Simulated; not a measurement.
# PbHgCe, PBE: a self-consistent calculation at fixed positions

Program: an electronic-structure code (development build), plane waves with its own PAW datasets. The cell is a known structure type with other elements put in, then strained and with its atoms displaced. It was generated, and needn't be a real material.

## Input

Lengths are in Å, energies in eV and positions fractional. Keys for the starting density, mixing and convergence are left out.

```yaml
crystal:
  lattice:
    - [-0.050334, 3.708691, 3.617056]
    - [3.748997, -0.062322, 3.629044]
    - [3.525733, 3.497414, 0.160942]
  atoms:
    - { symbol: Pb, position: [0.943497, 0.033633, 0.084072] }
    - { symbol: Hg, position: [0.257027, 0.251457, 0.209823] }
    - { symbol: Ce, position: [0.54123, 0.511903, 0.49794] }
kpoints:
  mp_grid: { grid: [4, 4, 5], shift: [0.5, 0.5, 0.5] }
magnetization:
  spin_polarized: false
scf:
  occupations: { method: fermi_dirac }
  lower_state_search: "off"
hamiltonian:
  pseudopotentials: { kind: paw }
  xc: pbe
basis:
  ecutwfc: 420
```

## Result

- Free energy: -32295.5964 eV per cell, -10765.1988 eV per atom (its zero depends on the PAW datasets)
- Energy extrapolated to zero smearing: -32295.4502 eV per cell
- Valence electrons: 46
- k-points at the start of the run: 40
- Spin: not polarised

Electrons near each atom are the smooth valence density's integral over a sphere (radii in Å: Pb 1.40, Hg 1.40, Ce 1.40). The spheres may overlap, only waves up to 11 Å⁻¹ are summed, and the values aren't ionic charges.

| Atom | Electrons |
|---|---|
| Pb 1 | 12.10 |
| Hg 2 | 18.77 |
| Ce 3 | 9.33 |

Long-wave Fourier components of the smooth valence density, as its integral over the cell times exp(-iG·r), in electrons:

| h k l | d, Å | Re | Im |
|---|---|---|---|
| 0 1 0 | 4.277 | 2.52 | -17.2 |
| 1 0 0 | 4.260 | 1.85 | -10.3 |
| 1 1 1 | 4.189 | -0.51 | 13.7 |
| 0 0 1 | 3.943 | 5.39 | -19.4 |
| 0 1 1 | 3.651 | -1.33 | -9.86 |
| 1 0 1 | 3.624 | 0.56 | -5.99 |
| 1 1 0 | 3.537 | 0.00 | 0.14 |
| 1 -1 0 | 2.676 | 20.4 | 2.43 |
| 1 2 1 | 2.607 | 19.2 | -2.83 |
| 2 1 1 | 2.589 | 19.9 | -0.43 |
| 1 1 2 | 2.479 | 15.9 | -1.11 |
| 1 0 -1 | 2.479 | 16.6 | 0.68 |
| 0 1 -1 | 2.477 | 18.7 | -1.13 |
| 0 2 1 | 2.265 | -1.65 | 5.09 |

This state isn't known to be the ground state.
